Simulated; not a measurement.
# Si2Pt2Th, PBE: a self-consistent calculation at fixed positions

Program: an electronic-structure code (development build), plane waves with its own PAW datasets. The cell matches entry 1538199 of the Crystallography Open Database, at 1.047 times its volume per atom.

## Input

Lengths are in Å, energies in eV and positions fractional. Keys for the starting density, mixing and convergence are left out.

```yaml
crystal:
  lattice:
    - [0.0, 4.32067, 0.0]
    - [4.32067, 0.0, 0.0]
    - [2.160335, 2.160335, -4.967588]
  atoms:
    - { symbol: Si, position: [0.375, 0.375, 0.25] }
    - { symbol: Si, position: [0.625, 0.625, 0.75] }
    - { symbol: Pt, position: [0.75, 0.25, 0.5] }
    - { symbol: Pt, position: [0.25, 0.75, 0.5] }
    - { symbol: Th, position: [0.0, 0.0, 0.0] }
kpoints:
  mp_grid: { grid: [5, 5, 4], shift: [0.5, 0.5, 0.5] }
magnetization:
  spin_polarized: false
scf:
  occupations: { method: cold, width: 0.0186 }
  lower_state_search: "off"
hamiltonian:
  pseudopotentials: { kind: paw }
  xc: pbe
basis:
  ecutwfc: 420
```

## Result

- Free energy: -39556.4047 eV per cell, -7911.2809 eV per atom (its zero depends on the PAW datasets)
- Energy extrapolated to zero smearing: -39556.4045 eV per cell
- Valence electrons: 56
- k-points at the start of the run: 30
- Spin: not polarised

Electrons near each atom are the smooth valence density's integral over a sphere (radii in Å: Si 1.40, Pt 1.40, Th 1.40). The spheres may overlap, only waves up to 11 Å⁻¹ are summed, and the values aren't ionic charges.

| Atom | Electrons |
|---|---|
| Si 1 | 3.68 |
| Si 2 | 3.68 |
| Pt 3 | 17.19 |
| Pt 4 | 17.19 |
| Th 5 | 8.47 |

Long-wave Fourier components of the smooth valence density, as its integral over the cell times exp(-iG·r), in electrons:

| h k l | d, Å | Re | Im |
|---|---|---|---|
| 0 0 1 | 4.968 | -22.0 | 0.00 |
| 0 1 0 | 3.962 | 3.23 | 0.00 |
| 0 1 1 | 3.962 | 3.23 | 0.00 |
| 1 0 0 | 3.962 | 3.23 | 0.00 |
| 1 0 1 | 3.962 | 3.23 | 0.00 |
| 1 1 1 | 3.055 | -16.0 | 0.00 |
| 1 -1 0 | 3.055 | -16.0 | 0.00 |
| 0 1 2 | 2.628 | 3.65 | 0.00 |
| 0 1 -1 | 2.628 | 3.65 | 0.00 |
| 1 0 2 | 2.628 | 3.65 | 0.00 |
| 1 0 -1 | 2.628 | 3.65 | 0.00 |
| 1 1 0 | 2.602 | 21.4 | 0.00 |
| 1 1 2 | 2.602 | 21.4 | 0.00 |
| 1 -1 1 | 2.602 | 21.4 | 0.00 |

This state isn't known to be the ground state.
